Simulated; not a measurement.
# YNaS2, PBE0: a self-consistent calculation at fixed positions

Program: an electronic-structure code (development build), plane waves with its own PAW datasets. The cell is strained, with displaced atoms. It was generated, and needn't be a real material.

## Input

Lengths are in Å, energies in eV and positions fractional. Keys for the starting density, mixing and convergence are left out.

```yaml
crystal:
  lattice:
    - [4.012154, -0.027565, 0.000286]
    - [-2.029949, 3.524826, -0.08851]
    - [-2.013556, 1.01351, 6.773427]
  atoms:
    - { symbol: "Y", position: [0.478013, 0.503743, 0.500665] }
    - { symbol: Na, position: [0.97912, 0.005982, 0.999723] }
    - { symbol: S, position: [0.184658, 0.729392, 0.71562] }
    - { symbol: S, position: [0.821048, 0.232492, 0.284056] }
kpoints:
  mp_grid: { grid: [3, 3, 2], shift: [0, 0, 0] }
magnetization:
  spin_polarized: false
scf:
  occupations: { method: fermi_dirac }
hamiltonian:
  pseudopotentials: { kind: paw }
  xc: pbe0
basis:
  ecutwfc: 420
```

## Result

The hybrid ran on the mesh above. Its free energy and density were then corrected to a 5×5×3 mesh, by adding the change that a PBE run showed between the two meshes.

- Free energy: -7150.7778 eV per cell, -1787.6944 eV per atom (its zero depends on the PAW datasets)
- Valence electrons: 32
- k-points at the start of the run: 10
- Spin: not polarised

Electrons near each atom are the smooth valence density's integral over a sphere (radii in Å: Y 1.40, Na 1.40, S 1.32). The spheres may overlap, only waves up to 11 Å⁻¹ are summed, and the values aren't ionic charges.

| Atom | Electrons |
|---|---|
| Y 1 | 8.84 |
| Na 2 | 8.20 |
| S 3 | 5.43 |
| S 4 | 5.45 |

Long-wave Fourier components of the smooth valence density, as its integral over the cell times exp(-iG·r), in electrons:

| h k l | d, Å | Re | Im |
|---|---|---|---|
| 0 0 1 | 6.797 | -3.10 | 0.05 |
| 0 1 0 | 3.486 | 0.91 | -0.13 |
| 1 -1 -1 | 3.438 | -0.35 | 0.36 |
| 1 0 0 | 3.399 | 3.88 | 0.05 |
| 0 0 2 | 3.398 | 6.96 | -0.04 |
| 1 -1 0 | 3.339 | 6.77 | 2.95 |
| 1 0 -1 | 3.304 | 6.34 | 1.85 |
| 0 1 1 | 3.267 | 6.56 | -1.15 |
| 0 1 -1 | 2.960 | 16.9 | 0.26 |
| 1 -1 -2 | 2.854 | 16.2 | 1.20 |
| 1 0 1 | 2.831 | 15.0 | 1.42 |
| 1 -1 1 | 2.691 | 4.31 | -0.02 |
| 1 0 -2 | 2.673 | 1.81 | 0.12 |
| 0 1 2 | 2.595 | 3.61 | 0.15 |

This state isn't known to be the ground state.
